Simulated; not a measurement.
# Mn2Ir2, r2SCAN: a self-consistent calculation at fixed positions

Program: an electronic-structure code (development build), plane waves with its own PAW datasets. The cell matches entry 1537920 of the Crystallography Open Database, at 1.003 times its volume per atom.

## Input

Lengths are in Å, energies in eV and positions fractional. Keys for the starting density, mixing and convergence are left out.

```yaml
crystal:
  lattice:
    - [3.858327, 0.0, 0.0]
    - [0.0, 3.858327, 0.0]
    - [0.0, 0.0, 3.646144]
  atoms:
    - { symbol: Mn, position: [0.0, 0.5, 0.5] }
    - { symbol: Mn, position: [0.5, 0.0, 0.5] }
    - { symbol: Ir, position: [0.0, 0.0, 0.0] }
    - { symbol: Ir, position: [0.5, 0.5, 0.0] }
kpoints:
  mp_grid: { grid: [5, 5, 5], shift: [0.5, 0.5, 0.0] }
magnetization:
  spin_polarized: false
scf:
  occupations: { method: fermi_dirac }
  lower_state_search: "off"
hamiltonian:
  pseudopotentials: { kind: paw }
  xc: r2scan
basis:
  ecutwfc: 500
```

## Result

- Free energy: -31704.5964 eV per cell, -7926.1491 eV per atom (its zero depends on the PAW datasets)
- Energy extrapolated to zero smearing: -31704.4989 eV per cell
- Valence electrons: 64
- k-points at the start of the run: 18
- Spin: not polarised

Electrons near each atom are the smooth valence density's integral over a sphere (radii in Å: Mn 1.40, Ir 1.40). The spheres may overlap, only waves up to 11 Å⁻¹ are summed, and the values aren't ionic charges.

| Atom | Electrons |
|---|---|
| Mn 1 | 14.78 |
| Mn 2 | 14.78 |
| Ir 3 | 16.13 |
| Ir 4 | 16.13 |

Long-wave Fourier components of the smooth valence density, as its integral over the cell times exp(-iG·r), in electrons:

| h k l | d, Å | Re | Im |
|---|---|---|---|
| 0 0 1 | 3.646 | 0.25 | 0.00 |
| 1 1 0 | 2.728 | -1.54 | 0.00 |
| 1 -1 0 | 2.728 | -1.54 | 0.00 |
| 1 1 1 | 2.184 | 29.3 | 0.00 |
| 1 1 -1 | 2.184 | 29.3 | 0.00 |
| 1 -1 1 | 2.184 | 29.3 | 0.00 |
| 1 -1 -1 | 2.184 | 29.3 | 0.00 |
| 0 2 0 | 1.929 | 24.9 | 0.00 |
| 2 0 0 | 1.929 | 24.9 | 0.00 |
| 0 0 2 | 1.823 | 22.8 | 0.00 |
| 0 2 1 | 1.705 | -4.25 | 0.00 |
| 0 2 -1 | 1.705 | -4.25 | 0.00 |
| 2 0 1 | 1.705 | -4.25 | 0.00 |
| 2 0 -1 | 1.705 | -4.25 | 0.00 |

This state isn't known to be the ground state.
